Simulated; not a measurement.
# H4N2K2, PBEsol: a self-consistent calculation at fixed positions

Program: an electronic-structure code (development build), plane waves with its own PAW datasets. The cell is a crystal's, with a point defect. It was generated, and needn't be a real material.

## Input

Lengths are in Å, energies in eV and positions fractional. Keys for the starting density, mixing and convergence are left out.

```yaml
crystal:
  lattice:
    - [4.58326, 0.015125, -0.021648]
    - [0.012876, 3.908963, 0.005474]
    - [-0.657719, 0.006607, 6.206381]
  atoms:
    - { symbol: H, position: [0.306611, 0.055252, 0.887176] }
    - { symbol: H, position: [0.722827, 0.523714, 0.122386] }
    - { symbol: "N", position: [0.689392, 0.972819, 0.12495] }
    - { symbol: H, position: [0.294756, 0.486056, 0.890989] }
    - { symbol: K, position: [0.230577, 0.239209, 0.290129] }
    - { symbol: K, position: [0.775961, 0.7725, 0.694704] }
    - { symbol: "N", position: [0.303935, 0.229069, 0.801392] }
    - { symbol: H, position: [0.722395, 0.768973, 0.222855] }
kpoints:
  mp_grid: { grid: [4, 5, 3], shift: [0.0, 0.0, 0.5] }
magnetization:
  spin_polarized: false
scf:
  occupations: { method: fermi_dirac }
  lower_state_search: "off"
hamiltonian:
  pseudopotentials: { kind: paw }
  xc: pbesol
basis:
  ecutwfc: 420
```

## Result

- Free energy: -3848.9005 eV per cell, -481.1126 eV per atom (its zero depends on the PAW datasets)
- Energy extrapolated to zero smearing: -3848.8656 eV per cell
- Valence electrons: 32
- k-points at the start of the run: 31
- Spin: not polarised

Electrons near each atom are the smooth valence density's integral over a sphere (radii in Å: H 0.66, N 1.02, K 1.40). The spheres may overlap, only waves up to 11 Å⁻¹ are summed, and the values aren't ionic charges.

| Atom | Electrons |
|---|---|
| H 1 | 1.31 |
| H 2 | 0.51 |
| N 3 | 4.77 |
| H 4 | 0.76 |
| K 5 | 7.87 |
| K 6 | 7.83 |
| N 7 | 5.17 |
| H 8 | 1.03 |

Long-wave Fourier components of the smooth valence density, as its integral over the cell times exp(-iG·r), in electrons:

| h k l | d, Å | Re | Im |
|---|---|---|---|
| 0 0 1 | 6.203 | 2.60 | 0.64 |
| 1 0 0 | 4.555 | -1.92 | 0.03 |
| 0 1 0 | 3.909 | 5.35 | -3.21 |
| 1 0 -1 | 3.881 | 0.69 | 0.71 |
| 1 0 1 | 3.493 | -5.16 | 0.50 |
| 0 1 1 | 3.311 | -3.48 | -2.63 |
| 0 1 -1 | 3.303 | 7.35 | 0.27 |
| 0 0 2 | 3.102 | -11.9 | -1.95 |
| 1 1 0 | 2.977 | -15.9 | 3.68 |
| 1 -1 0 | 2.957 | 13.4 | 1.52 |
| 1 1 -1 | 2.760 | 1.65 | 2.77 |
| 1 -1 -1 | 2.749 | -5.77 | -1.28 |
| 1 0 -2 | 2.706 | -11.4 | 2.14 |
| 1 1 1 | 2.613 | -1.01 | 0.24 |

This state isn't known to be the ground state.
